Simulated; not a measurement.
# C2NOCl5, PBE: a self-consistent calculation at fixed positions

Program: an electronic-structure code (development build), plane waves with its own PAW datasets. The system is an isolated atom, molecule or cluster in a periodic box. It carries a charge of -1 e.

## Input

Lengths are in Å, energies in eV and positions fractional. Keys for the starting density, mixing and convergence are left out.

```yaml
crystal:
  lattice:
    - [10.703352, 0.0, 0.0]
    - [0.0, 12.803668, 0.0]
    - [0.0, 0.0, 10.564263]
  atoms:
    - { symbol: C, position: [0.509112198, 0.370341851, 0.472528664], spin: 0.1111 }
    - { symbol: "N", position: [0.534250219, 0.453666219, 0.536511488], spin: 0.1111 }
    - { symbol: O, position: [0.449187355, 0.523518241, 0.561738653], spin: 0.1111 }
    - { symbol: C, position: [0.494285416, 0.627982456, 0.535939241], spin: 0.1111 }
    - { symbol: Cl, position: [0.637443707, 0.282164608, 0.44041293], spin: 0.1111 }
    - { symbol: Cl, position: [0.362556293, 0.341254006, 0.413956206], spin: 0.1111 }
    - { symbol: Cl, position: [0.529680216, 0.638793236, 0.373307969], spin: 0.1111 }
    - { symbol: Cl, position: [0.37659321, 0.717835392, 0.58079644], spin: 0.1111 }
    - { symbol: Cl, position: [0.628117437, 0.65573018, 0.626692031], spin: 0.1111 }
kpoints:
  mp_grid: { grid: [1, 1, 1], shift: [0.0, 0.0, 0.0] }
magnetization:
  spin_polarized: true
scf:
  occupations: { method: cold, width: 0.0401 }
hamiltonian:
  pseudopotentials: { kind: paw }
  xc: pbe
basis:
  ecutwfc: 420
total_charge: -1
```

## Result

- Free energy: -6849.4700 eV per cell, -761.0522 eV per atom (its zero depends on the PAW datasets)
- Energy extrapolated to zero smearing: -6849.4700 eV per cell
- Valence electrons: 55
- k-points at the start of the run: 1
- Spin: collinear
- Total spin moment of the cell: about 1.0 μB

Electrons near each atom are the smooth valence density's integral over a sphere (radii in Å: C 1.06, N 1.02, O 0.95, Cl 1.28). The spheres may overlap, only waves up to 11 Å⁻¹ are summed, and the values aren't ionic charges. The spin moments are the program's own, from other spheres that don't overlap.

| Atom | Electrons | Spin moment, μB |
|---|---|---|
| C 1 | 4.58 | 0.10 |
| N 2 | 5.71 | 0.04 |
| O 3 | 6.05 | 0.00 |
| C 4 | 4.43 | 0.09 |
| Cl 5 | 6.30 | 0.04 |
| Cl 6 | 6.40 | 0.02 |
| Cl 7 | 6.39 | 0.03 |
| Cl 8 | 6.39 | 0.05 |
| Cl 9 | 6.39 | 0.01 |

Long-wave Fourier components of the smooth valence density, as the integral over the cell of the density times exp(-iG·r), in electrons:

| h k l | d, Å | Re | Im |
|---|---|---|---|
| 0 1 0 | 12.804 | -30.6 | 4.57 |
| 1 0 0 | 10.703 | -42.7 | 0.70 |
| 0 0 1 | 10.564 | -44.9 | 0.90 |
| 1 1 0 | 8.212 | 26.6 | -4.91 |
| 1 -1 0 | 8.212 | 24.2 | 4.76 |
| 0 1 1 | 8.149 | 15.8 | -2.84 |
| 0 1 -1 | 8.149 | 34.8 | -0.22 |
| 1 0 1 | 7.519 | 34.7 | -0.48 |
| 1 0 -1 | 7.519 | 35.6 | 0.62 |
| 1 1 1 | 6.484 | -16.7 | 3.50 |
| 1 1 -1 | 6.484 | -30.1 | 0.19 |
| 1 -1 1 | 6.484 | -23.2 | -2.16 |
| 1 -1 -1 | 6.484 | -15.0 | -3.17 |
| 0 2 0 | 6.402 | -8.15 | -5.04 |

This state isn't known to be the ground state.
